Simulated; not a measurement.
# Se4W2, r2SCANh: a self-consistent calculation at fixed positions

Program: an electronic-structure code (development build), plane waves with its own PAW datasets. The cell is a crystal's, with a point defect. It was generated, and needn't be a real material.

## Input

Lengths are in Å, energies in eV and positions fractional. Keys for the starting density, mixing and convergence are left out.

```yaml
crystal:
  lattice:
    - [3.348272, -0.01095, -0.027169]
    - [-1.683619, 2.906336, 0.015147]
    - [-0.107285, 0.007124, 12.809011]
  atoms:
    - { symbol: Se, position: [0.346094, 0.666763, 0.264883] }
    - { symbol: W, position: [0.700065, 0.38823, 0.752236], spin: 1.0 }
    - { symbol: Se, position: [0.270742, 0.699673, 0.615563] }
    - { symbol: Se, position: [0.676668, 0.339601, 0.122983] }
    - { symbol: Se, position: [0.269814, 0.555019, 0.880661] }
    - { symbol: W, position: [0.627776, 0.314721, 0.38404], spin: -1.0 }
kpoints:
  mp_grid: { grid: [4, 4, 1], shift: [0, 0, 0] }
magnetization:
  spin_polarized: true
scf:
  occupations: { method: fermi_dirac }
hamiltonian:
  pseudopotentials: { kind: paw }
  xc: r2scanh
basis:
  ecutwfc: 500
```

## Result

The hybrid ran on the mesh above. Its free energy and density were then corrected to a 6×6×2 mesh, by adding the change that an r2SCAN run showed between the two meshes.

- Free energy: -42698.3272 eV per cell, -7116.3879 eV per atom (its zero depends on the PAW datasets)
- Valence electrons: 92
- k-points at the start of the run: 10
- Spin: collinear
- Total spin moment of the cell: about -2.2 μB

Electrons near each atom are the smooth valence density's integral over a sphere (radii in Å: Se 1.40, W 1.40). The spheres may overlap, only waves up to 11 Å⁻¹ are summed, and the values aren't ionic charges. The spin moments are the program's own, from other spheres that don't overlap.

| Atom | Electrons | Spin moment, μB |
|---|---|---|
| Se 1 | 15.51 | -0.01 |
| W 2 | 12.50 | -0.05 |
| Se 3 | 15.17 | -0.01 |
| Se 4 | 14.87 | -0.59 |
| Se 5 | 15.27 | 0.00 |
| W 6 | 12.35 | -1.01 |

Long-wave Fourier components of the smooth valence density, as its integral over the cell times exp(-iG·r), in electrons:

| h k l | d, Å | Re | Im |
|---|---|---|---|
| 0 0 1 | 12.808 | -0.35 | -0.95 |
| 0 0 2 | 6.404 | -21.6 | 0.45 |
| 0 0 3 | 4.269 | -0.49 | 5.57 |
| 0 0 4 | 3.202 | -23.0 | -4.60 |
| 1 -1 0 | 2.908 | -27.4 | 2.57 |
| 0 1 0 | 2.901 | -32.4 | 3.04 |
| 1 0 0 | 2.892 | -20.4 | -8.71 |
| 1 -1 -1 | 2.845 | 8.50 | 1.86 |
| 0 1 1 | 2.830 | -12.3 | -10.7 |
| 1 0 -1 | 2.829 | -7.95 | -4.30 |
| 0 1 -1 | 2.829 | -0.40 | -4.20 |
| 1 -1 1 | 2.827 | -0.93 | 0.93 |
| 1 0 1 | 2.812 | 9.46 | 12.6 |
| 1 -1 -2 | 2.663 | 14.7 | -11.3 |

This state isn't known to be the ground state.
